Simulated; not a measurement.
# CeTl3, a composed functional: a self-consistent calculation at fixed positions

Program: an electronic-structure code (development build), plane waves with its own PAW datasets. The cell is a known structure type with other elements put in, then strained and with its atoms displaced. It was generated, and needn't be a real material.

## Input

Lengths are in Å, energies in eV and positions fractional. Keys for the starting density, mixing and convergence are left out.

```yaml
crystal:
  lattice:
    - [4.795229, -0.015155, 0.02249]
    - [-0.015155, 4.835824, -0.012748]
    - [0.02249, -0.012748, 4.801928]
  atoms:
    - { symbol: Ce, position: [0.006707, 0.002899, 0.994333], spin: 1.0 }
    - { symbol: Tl, position: [0.994982, 0.506957, 0.505756], spin: 0.0 }
    - { symbol: Tl, position: [0.505631, 0.992882, 0.493582], spin: 0.0 }
    - { symbol: Tl, position: [0.506762, 0.503372, 0.002639], spin: 0.0 }
kpoints:
  mp_grid: { grid: [4, 4, 4], shift: [0.5, 0.5, 0.5] }
magnetization:
  spin_polarized: true
scf:
  occupations: { method: fermi_dirac }
  lower_state_search: "off"
hamiltonian:
  pseudopotentials: { kind: paw }
  xc:
    exchange: { pbe: { weight: 1.0, kappa: 0.795, mu: 0.1037 } }
    correlation: { lda: 1.0 }
basis:
  ecutwfc: 420
```

## Result

- Free energy: -40538.4232 eV per cell, -10134.6058 eV per atom (its zero depends on the PAW datasets)
- Energy extrapolated to zero smearing: -40538.2901 eV per cell
- Valence electrons: 51
- k-points at the start of the run: 32
- Spin: collinear
- Total spin moment of the cell: about 1.0 μB

Electrons near each atom are the smooth valence density's integral over a sphere (radii in Å: Ce 1.40, Tl 1.40). The spheres may overlap, only waves up to 11 Å⁻¹ are summed, and the values aren't ionic charges. The spin moments are the program's own, from other spheres that don't overlap.

| Atom | Electrons | Spin moment, μB |
|---|---|---|
| Ce 1 | 9.34 | 0.82 |
| Tl 2 | 11.35 | 0.02 |
| Tl 3 | 11.35 | 0.02 |
| Tl 4 | 11.35 | 0.02 |

Long-wave Fourier components of the smooth valence density, as the integral over the cell of the density times exp(-iG·r), in electrons:

| h k l | d, Å | Re | Im |
|---|---|---|---|
| 0 1 0 | 4.836 | -1.94 | 0.94 |
| 0 0 1 | 4.802 | -1.95 | 0.08 |
| 1 0 0 | 4.795 | -1.96 | 0.75 |
| 0 1 -1 | 3.416 | -2.38 | -0.35 |
| 1 -1 0 | 3.416 | -2.33 | -0.26 |
| 1 0 1 | 3.409 | -2.36 | 0.51 |
| 0 1 1 | 3.398 | -2.37 | -0.89 |
| 1 1 0 | 3.394 | -2.41 | -0.80 |
| 1 0 -1 | 3.377 | -2.41 | -1.34 |
| 1 -1 1 | 2.797 | 23.1 | -0.20 |
| 1 1 1 | 2.776 | 22.8 | -0.59 |
| 1 -1 -1 | 2.770 | 22.7 | -0.32 |
| 1 1 -1 | 2.768 | 22.8 | -0.71 |
| 0 2 0 | 2.418 | 18.6 | -0.30 |

This state isn't known to be the ground state. An open f shell has many self-consistent states, and a run often ends in a higher one.
